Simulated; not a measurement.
# Yb2Ni2Al4, PBE: a self-consistent calculation at fixed positions

Program: an electronic-structure code (development build), plane waves with its own PAW datasets. The cell is strained, with displaced atoms. It was generated, and needn't be a real material.

## Input

Lengths are in Å, energies in eV and positions fractional. Keys for the starting density, mixing and convergence are left out.

```yaml
crystal:
  lattice:
    - [3.935848, -0.031929, 0.009941]
    - [2.006999, -4.902733, 0.030876]
    - [-0.01679, 0.035753, -6.669426]
  atoms:
    - { symbol: Yb, position: [0.444648, 0.117694, 0.745946], spin: 1.0 }
    - { symbol: Yb, position: [0.542875, 0.873217, 0.256378], spin: -1.0 }
    - { symbol: Ni, position: [0.725075, 0.571859, 0.744319], spin: 2.0 }
    - { symbol: Ni, position: [0.336919, 0.427791, 0.243641], spin: -2.0 }
    - { symbol: Al, position: [0.126958, 0.690281, 0.951668] }
    - { symbol: Al, position: [0.849788, 0.272489, 0.471906] }
    - { symbol: Al, position: [0.877818, 0.271813, 0.038244] }
    - { symbol: Al, position: [0.15265, 0.668902, 0.560504] }
kpoints:
  mp_grid: { grid: [5, 4, 3], shift: [0.0, 0.5, 0.0] }
magnetization:
  spin_polarized: true
scf:
  occupations: { method: gaussian, width: 0.0138 }
hamiltonian:
  pseudopotentials: { kind: paw }
  xc: pbe
basis:
  ecutwfc: 420
```

## Result

- Free energy: -41422.7538 eV per cell, -5177.8442 eV per atom (its zero depends on the PAW datasets)
- Energy extrapolated to zero smearing: -41422.7537 eV per cell
- Valence electrons: 96
- k-points at the start of the run: 30
- Spin: collinear, with every site's spin moment under 0.01 μB

Electrons near each atom are the smooth valence density's integral over a sphere (radii in Å: Yb 1.40, Ni 1.38, Al 1.40). The spheres may overlap, only waves up to 11 Å⁻¹ are summed, and the values aren't ionic charges.

| Atom | Electrons |
|---|---|
| Yb 1 | 22.29 |
| Yb 2 | 22.20 |
| Ni 3 | 18.14 |
| Ni 4 | 17.96 |
| Al 5 | 2.41 |
| Al 6 | 2.38 |
| Al 7 | 2.33 |
| Al 8 | 2.47 |

Long-wave Fourier components of the smooth valence density, as its integral over the cell times exp(-iG·r), in electrons:

| h k l | d, Å | Re | Im |
|---|---|---|---|
| 0 0 1 | 6.669 | -1.34 | 0.60 |
| 0 1 0 | 4.886 | -1.64 | 0.51 |
| 0 1 -1 | 3.962 | -12.5 | -1.06 |
| 0 1 1 | 3.922 | 10.9 | -0.16 |
| 1 1 0 | 3.671 | -33.4 | -1.30 |
| 1 0 0 | 3.630 | -42.0 | 0.59 |
| 0 0 2 | 3.334 | -60.8 | -1.88 |
| 1 1 -1 | 3.228 | -10.7 | 7.66 |
| 1 1 1 | 3.204 | 12.9 | -5.28 |
| 1 0 -1 | 3.189 | 16.0 | -6.71 |
| 1 0 1 | 3.188 | -14.0 | 4.60 |
| 0 1 -2 | 2.768 | 2.25 | -2.89 |
| 0 1 2 | 2.741 | -0.70 | 1.40 |
| 1 2 0 | 2.529 | 2.33 | -3.68 |

This state isn't known to be the ground state.
